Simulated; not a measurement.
# Cd4Bi4Sb4, a composed functional: a self-consistent calculation at fixed positions

Program: an electronic-structure code (development build), plane waves with its own PAW datasets. The cell is a known structure type with other elements put in, then strained and with its atoms displaced. It was generated, and needn't be a real material.

## Input

Lengths are in Å, energies in eV and positions fractional. Keys for the starting density, mixing and convergence are left out.

```yaml
crystal:
  lattice:
    - [8.437756, -0.014043, -0.047183]
    - [-0.008389, 4.898828, 0.136797]
    - [-0.049127, 0.238422, 8.505011]
  atoms:
    - { symbol: Cd, position: [0.84782, 0.762646, 0.381288] }
    - { symbol: Cd, position: [0.643221, 0.256948, 0.919899] }
    - { symbol: Cd, position: [0.347204, 0.773308, 0.101166] }
    - { symbol: Cd, position: [0.156369, 0.278867, 0.586255] }
    - { symbol: Bi, position: [0.508366, 0.725648, 0.635153] }
    - { symbol: Bi, position: [0.022402, 0.211456, 0.191203] }
    - { symbol: Bi, position: [0.012084, 0.799508, 0.86538] }
    - { symbol: Bi, position: [0.510658, 0.292777, 0.349669] }
    - { symbol: Sb, position: [0.697818, 0.716095, 0.090853] }
    - { symbol: Sb, position: [0.81924, 0.195484, 0.623646] }
    - { symbol: Sb, position: [0.224989, 0.743636, 0.408097] }
    - { symbol: Sb, position: [0.306917, 0.174077, 0.911299] }
kpoints:
  mp_grid: { grid: [2, 4, 2], shift: [0.0, 0.5, 0.0] }
magnetization:
  spin_polarized: false
scf:
  occupations: { method: fermi_dirac }
  lower_state_search: "off"
hamiltonian:
  pseudopotentials: { kind: paw }
  xc: { exchange: { slater: 0.83, rpw86: 0.17 }, correlation: pbesol }
basis:
  ecutwfc: 420
```

## Result

- Free energy: -106127.5280 eV per cell, -8843.9607 eV per atom (its zero depends on the PAW datasets)
- Energy extrapolated to zero smearing: -106127.4230 eV per cell
- Valence electrons: 200
- k-points at the start of the run: 8
- Spin: not polarised

Electrons near each atom are the smooth valence density's integral over a sphere (radii in Å: Cd 1.40, Bi 1.40, Sb 1.40). The spheres may overlap, only waves up to 11 Å⁻¹ are summed, and the values aren't ionic charges.

| Atom | Electrons |
|---|---|
| Cd 1 | 18.68 |
| Cd 2 | 18.74 |
| Cd 3 | 18.85 |
| Cd 4 | 18.73 |
| Bi 5 | 12.69 |
| Bi 6 | 12.69 |
| Bi 7 | 12.70 |
| Bi 8 | 12.69 |
| Sb 9 | 13.07 |
| Sb 10 | 13.00 |
| Sb 11 | 13.08 |
| Sb 12 | 13.13 |

Long-wave Fourier components of the smooth valence density, as its integral over the cell times exp(-iG·r), in electrons:

| h k l | d, Å | Re | Im |
|---|---|---|---|
| 0 0 1 | 8.495 | 0.60 | -6.49 |
| 1 0 0 | 8.437 | -2.61 | -3.24 |
| 1 0 -1 | 6.020 | -17.9 | 2.72 |
| 1 0 1 | 5.953 | -19.4 | 2.56 |
| 0 1 0 | 4.893 | 7.96 | 1.84 |
| 0 1 1 | 4.346 | 36.7 | 5.40 |
| 0 0 2 | 4.247 | 22.8 | 1.87 |
| 1 -1 0 | 4.238 | 9.04 | -1.28 |
| 1 1 0 | 4.228 | 8.48 | -4.85 |
| 2 0 0 | 4.219 | -14.4 | -1.66 |
| 0 1 -1 | 4.141 | -19.2 | -2.38 |
| 1 -1 -1 | 3.877 | -8.84 | -16.4 |
| 1 1 1 | 3.851 | 6.01 | -4.65 |
| 1 0 -2 | 3.811 | 0.04 | -7.70 |

This state isn't known to be the ground state.
